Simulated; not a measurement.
# Cr3AlB4, PBE: a self-consistent calculation at fixed positions

Program: an electronic-structure code (development build), plane waves with its own PAW datasets. The cell is disordered. It was generated, and needn't be a real material.

## Input

Lengths are in Å, energies in eV and positions fractional. Keys for the starting density, mixing and convergence are left out.

```yaml
crystal:
  lattice:
    - [4.367092, -1.168751, 0.001709]
    - [0.646504, 3.516892, -0.821553]
    - [-0.992111, -0.356942, 4.623679]
  atoms:
    - { symbol: Cr, position: [0.077413, 0.197197, 0.343093] }
    - { symbol: Cr, position: [0.343024, 0.639719, 0.155177] }
    - { symbol: Al, position: [0.503941, 0.052541, 0.927186] }
    - { symbol: B, position: [0.803144, 0.721501, 0.358661] }
    - { symbol: B, position: [0.182806, 0.7966, 0.557077] }
    - { symbol: B, position: [0.546458, 0.40985, 0.470132] }
    - { symbol: B, position: [0.042636, 0.050787, 0.874388] }
    - { symbol: Cr, position: [0.824151, 0.542698, 0.89677] }
kpoints:
  mp_grid: { grid: [4, 5, 4], shift: [0.5, 0.5, 0.5] }
magnetization:
  spin_polarized: false
scf:
  occupations: { method: fermi_dirac }
  lower_state_search: "off"
hamiltonian:
  pseudopotentials: { kind: paw }
  xc: pbe
basis:
  ecutwfc: 420
```

## Result

- Free energy: -11290.0269 eV per cell, -1411.2534 eV per atom (its zero depends on the PAW datasets)
- Energy extrapolated to zero smearing: -11289.9266 eV per cell
- Valence electrons: 57
- k-points at the start of the run: 40
- Spin: not polarised

Electrons near each atom are the smooth valence density's integral over a sphere (radii in Å: Cr 1.40, Al 1.40, B 1.15). The spheres may overlap, only waves up to 11 Å⁻¹ are summed, and the values aren't ionic charges.

| Atom | Electrons |
|---|---|
| Cr 1 | 14.35 |
| Cr 2 | 14.45 |
| Al 3 | 3.22 |
| B 4 | 3.23 |
| B 5 | 3.49 |
| B 6 | 3.06 |
| B 7 | 3.31 |
| Cr 8 | 14.36 |

Long-wave Fourier components of the smooth valence density, as its integral over the cell times exp(-iG·r), in electrons:

| h k l | d, Å | Re | Im |
|---|---|---|---|
| 1 0 0 | 4.396 | 9.03 | -4.55 |
| 0 0 1 | 4.371 | 6.70 | -11.2 |
| 1 0 -1 | 3.511 | 11.0 | 4.19 |
| 0 1 0 | 3.429 | -11.9 | 2.49 |
| 0 1 -1 | 3.317 | -8.24 | 10.7 |
| 1 -1 0 | 2.921 | 4.31 | 3.37 |
| 1 0 1 | 2.806 | -16.0 | 5.00 |
| 1 1 -1 | 2.679 | 1.77 | 7.02 |
| 1 -1 1 | 2.617 | 10.4 | -8.20 |
| 1 1 0 | 2.529 | 3.18 | -13.5 |
| 0 1 1 | 2.332 | -10.8 | 6.34 |
| 1 -1 -1 | 2.276 | -19.7 | 0.70 |
| 0 1 -2 | 2.228 | -11.4 | 1.22 |
| 2 0 0 | 2.198 | -2.97 | 5.59 |

This state isn't known to be the ground state.
